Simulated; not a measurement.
# Mg2S2N4C2Cu2, LDA: a self-consistent calculation at fixed positions

Program: an electronic-structure code (development build), plane waves with its own PAW datasets. The cell is a stack of two films. It was generated, and needn't be a real material.

## Input

Lengths are in Å, energies in eV and positions fractional. Keys for the starting density, mixing and convergence are left out.

```yaml
crystal:
  lattice:
    - [3.411433, -0.009151, 0.026315]
    - [-1.714325, 3.25514, 0.008963]
    - [0.123341, 0.110222, 16.379111]
  atoms:
    - { symbol: Mg, position: [0.03614, 0.822352, 0.053602] }
    - { symbol: Mg, position: [0.691457, 0.144247, 0.270498] }
    - { symbol: S, position: [0.364384, 0.482487, 0.160665] }
    - { symbol: S, position: [0.04841, 0.826856, 0.374503] }
    - { symbol: "N", position: [0.848399, 0.054205, 0.672003] }
    - { symbol: "N", position: [0.605449, 0.58197, 0.938847] }
    - { symbol: "N", position: [0.59495, 0.580425, 0.54521] }
    - { symbol: "N", position: [0.82976, 0.044261, 0.810723] }
    - { symbol: C, position: [0.823831, 0.033177, 0.74342] }
    - { symbol: C, position: [0.612291, 0.595287, 0.475755] }
    - { symbol: Cu, position: [0.218463, 0.808718, 0.873931], spin: 1.0 }
    - { symbol: Cu, position: [0.231733, 0.814833, 0.607009], spin: 1.0 }
kpoints:
  mp_grid: { grid: [6, 6, 2], shift: [0.0, 0.5, 0.5] }
magnetization:
  spin_polarized: true
scf:
  occupations: { method: fermi_dirac }
hamiltonian:
  pseudopotentials: { kind: paw }
  xc: lda
basis:
  ecutwfc: 420
```

## Result

- Free energy: -20629.0641 eV per cell, -1719.0887 eV per atom (its zero depends on the PAW datasets)
- Energy extrapolated to zero smearing: -20628.9827 eV per cell
- Valence electrons: 98
- k-points at the start of the run: 36
- Spin: collinear, with every site's spin moment under 0.01 μB

Electrons near each atom are the smooth valence density's integral over a sphere (radii in Å: Mg 1.40, S 1.32, N 1.02, C 1.06, Cu 1.40). The spheres may overlap, only waves up to 11 Å⁻¹ are summed, and the values aren't ionic charges.

| Atom | Electrons |
|---|---|
| Mg 1 | 8.78 |
| Mg 2 | 8.86 |
| S 3 | 5.31 |
| S 4 | 5.19 |
| N 5 | 5.38 |
| N 6 | 4.42 |
| N 7 | 5.42 |
| N 8 | 5.55 |
| C 9 | 5.94 |
| C 10 | 4.57 |
| Cu 11 | 18.42 |
| Cu 12 | 18.39 |

Long-wave Fourier components of the smooth valence density, as its integral over the cell times exp(-iG·r), in electrons:

| h k l | d, Å | Re | Im |
|---|---|---|---|
| 0 0 1 | 16.377 | 0.82 | 18.5 |
| 0 0 2 | 8.188 | 0.93 | -1.55 |
| 0 0 3 | 5.459 | -1.77 | 25.0 |
| 0 0 4 | 4.094 | -23.1 | -13.8 |
| 0 0 5 | 3.275 | -0.51 | -18.6 |
| 0 1 0 | 3.250 | 18.3 | 32.8 |
| 0 1 1 | 3.196 | -18.1 | 13.2 |
| 0 1 -1 | 3.180 | 19.4 | -7.31 |
| 0 1 2 | 3.035 | -10.7 | 19.7 |
| 1 -1 0 | 3.027 | -16.4 | -12.8 |
| 1 0 0 | 3.014 | 7.10 | -13.3 |
| 0 1 -2 | 3.007 | -13.4 | 17.9 |
| 1 -1 1 | 2.981 | 3.58 | -12.6 |
| 1 0 1 | 2.974 | 21.0 | 2.69 |

This state isn't known to be the ground state.
